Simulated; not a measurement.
# LiTaI6, PBE: a self-consistent calculation at fixed positions

Program: an electronic-structure code (development build), plane waves with its own PAW datasets. The cell is a known structure type with other elements put in, then strained and with its atoms displaced. It was generated, and needn't be a real material.

## Input

Lengths are in Å, energies in eV and positions fractional. Keys for the starting density, mixing and convergence are left out.

```yaml
crystal:
  lattice:
    - [7.414034, 0.036715, -0.118238]
    - [-3.675221, 6.174175, 0.15996]
    - [-0.127621, -4.023544, 6.479322]
  atoms:
    - { symbol: Li, position: [0.490578, 0.968683, 0.498749] }
    - { symbol: Ta, position: [0.015786, 0.000324, 0.018693] }
    - { symbol: I, position: [0.406968, 0.241429, 0.247207] }
    - { symbol: I, position: [0.005261, 0.43817, 0.28719] }
    - { symbol: I, position: [0.814858, 0.833356, 0.229426] }
    - { symbol: I, position: [0.602938, 0.761354, 0.722492] }
    - { symbol: I, position: [0.986651, 0.587389, 0.786084] }
    - { symbol: I, position: [0.179054, 0.167641, 0.746007] }
kpoints:
  mp_grid: { grid: [3, 4, 3], shift: [0.0, 0.0, 0.5] }
magnetization:
  spin_polarized: false
scf:
  occupations: { method: fermi_dirac, width: 0.0997 }
  lower_state_search: "off"
hamiltonian:
  pseudopotentials: { kind: paw }
  xc: pbe
basis:
  ecutwfc: 420
```

## Result

- Free energy: -55217.7790 eV per cell, -6902.2224 eV per atom (its zero depends on the PAW datasets)
- Energy extrapolated to zero smearing: -55217.7752 eV per cell
- Valence electrons: 118
- k-points at the start of the run: 19
- Spin: not polarised

Electrons near each atom are the smooth valence density's integral over a sphere (radii in Å: Li 1.40, Ta 1.40, I 1.40). The spheres may overlap, only waves up to 11 Å⁻¹ are summed, and the values aren't ionic charges.

| Atom | Electrons |
|---|---|
| Li 1 | 2.20 |
| Ta 2 | 11.17 |
| I 3 | 15.18 |
| I 4 | 15.09 |
| I 5 | 15.20 |
| I 6 | 15.11 |
| I 7 | 15.15 |
| I 8 | 15.11 |

Long-wave Fourier components of the smooth valence density, as its integral over the cell times exp(-iG·r), in electrons:

| h k l | d, Å | Re | Im |
|---|---|---|---|
| 0 0 1 | 6.541 | 7.61 | -1.24 |
| 1 -1 0 | 6.103 | 27.7 | -3.00 |
| 1 0 0 | 6.056 | 25.8 | 0.47 |
| 0 1 -1 | 5.849 | 25.5 | 1.58 |
| 1 0 -1 | 5.382 | 6.66 | 0.04 |
| 0 1 0 | 5.314 | 2.87 | 2.43 |
| 1 -1 1 | 5.214 | 5.13 | -5.49 |
| 1 -1 -1 | 3.963 | 17.4 | -6.66 |
| 1 0 1 | 3.870 | 18.5 | -0.12 |
| 0 1 -2 | 3.785 | 10.5 | 13.5 |
| 2 -1 0 | 3.705 | -23.9 | -2.89 |
| 1 1 -1 | 3.622 | -17.6 | 5.82 |
| 1 -2 1 | 3.589 | -19.1 | -2.61 |
| 0 1 1 | 3.365 | -6.51 | 1.38 |

This state isn't known to be the ground state.
